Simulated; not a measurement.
# Sc4Zr6Ga6, BLYP: a self-consistent calculation at fixed positions

Program: an electronic-structure code (development build), plane waves with its own PAW datasets. The cell is a known structure type with other elements put in, at an estimated volume. It was generated, and needn't be a real material.

## Input

Lengths are in Å, energies in eV and positions fractional. Keys for the starting density, mixing and convergence are left out.

```yaml
crystal:
  lattice:
    - [8.122236, 0.0, 0.0]
    - [-4.061118, 7.034067, 0.0]
    - [0.0, 0.0, 5.649008]
  atoms:
    - { symbol: Sc, position: [0.3333, 0.6667, 0.0] }
    - { symbol: Sc, position: [0.6666, 0.3333, 0.5] }
    - { symbol: Sc, position: [0.6667, 0.3333, 0.0] }
    - { symbol: Sc, position: [0.3334, 0.6667, 0.5] }
    - { symbol: Zr, position: [0.239, 0.0, 0.25] }
    - { symbol: Zr, position: [0.239, 0.239, 0.75] }
    - { symbol: Zr, position: [0.0, 0.239, 0.25] }
    - { symbol: Zr, position: [0.761, 0.0, 0.75] }
    - { symbol: Zr, position: [0.761, 0.761, 0.25] }
    - { symbol: Zr, position: [0.0, 0.761, 0.75] }
    - { symbol: Ga, position: [0.61, 0.0, 0.25] }
    - { symbol: Ga, position: [0.61, 0.61, 0.75] }
    - { symbol: Ga, position: [0.0, 0.61, 0.25] }
    - { symbol: Ga, position: [0.39, 0.0, 0.75] }
    - { symbol: Ga, position: [0.39, 0.39, 0.25] }
    - { symbol: Ga, position: [0.0, 0.39, 0.75] }
kpoints:
  mp_grid: { grid: [3, 3, 3], shift: [0.0, 0.0, 0.5] }
magnetization:
  spin_polarized: false
scf:
  occupations: { method: fermi_dirac, width: 0.0133 }
  lower_state_search: "off"
hamiltonian:
  pseudopotentials: { kind: paw }
  xc: blyp
basis:
  ecutwfc: 420
```

## Result

- Free energy: -56510.0541 eV per cell, -3531.8784 eV per atom (its zero depends on the PAW datasets)
- Energy extrapolated to zero smearing: -56510.0487 eV per cell
- Valence electrons: 194
- k-points at the start of the run: 10
- Spin: not polarised

Electrons near each atom are the smooth valence density's integral over a sphere (radii in Å: Sc 1.40, Zr 1.40, Ga 1.40). The spheres may overlap, only waves up to 11 Å⁻¹ are summed, and the values aren't ionic charges.

| Atom | Electrons |
|---|---|
| Sc 1 | 9.62 |
| Sc 2 | 9.62 |
| Sc 3 | 9.62 |
| Sc 4 | 9.62 |
| Zr 5 | 9.94 |
| Zr 6 | 9.94 |
| Zr 7 | 9.94 |
| Zr 8 | 9.94 |
| Zr 9 | 9.94 |
| Zr 10 | 9.94 |
| Ga 11 | 12.34 |
| Ga 12 | 12.34 |
| Ga 13 | 12.34 |
| Ga 14 | 12.34 |
| Ga 15 | 12.34 |
| Ga 16 | 12.34 |

Long-wave Fourier components of the smooth valence density, as its integral over the cell times exp(-iG·r), in electrons:

| h k l | d, Å | Re | Im |
|---|---|---|---|
| 0 1 0 | 7.034 | -8.94 | 0.00 |
| 1 0 0 | 7.034 | -8.96 | 0.00 |
| 1 -1 0 | 7.034 | -8.96 | 0.00 |
| 1 1 0 | 4.061 | -10.5 | 0.00 |
| 1 -2 0 | 4.061 | -10.5 | 0.00 |
| 2 -1 0 | 4.061 | -10.5 | 0.00 |
| 0 2 0 | 3.517 | -0.86 | 0.00 |
| 2 0 0 | 3.517 | -0.84 | 0.00 |
| 2 -2 0 | 3.517 | -0.84 | 0.00 |
| 1 1 1 | 3.297 | 19.3 | 0.00 |
| 1 1 -1 | 3.297 | -19.3 | 0.00 |
| 1 -2 1 | 3.297 | 19.3 | 0.00 |
| 1 -2 -1 | 3.297 | -19.3 | 0.00 |
| 2 -1 1 | 3.297 | -19.3 | 0.00 |

This state isn't known to be the ground state.
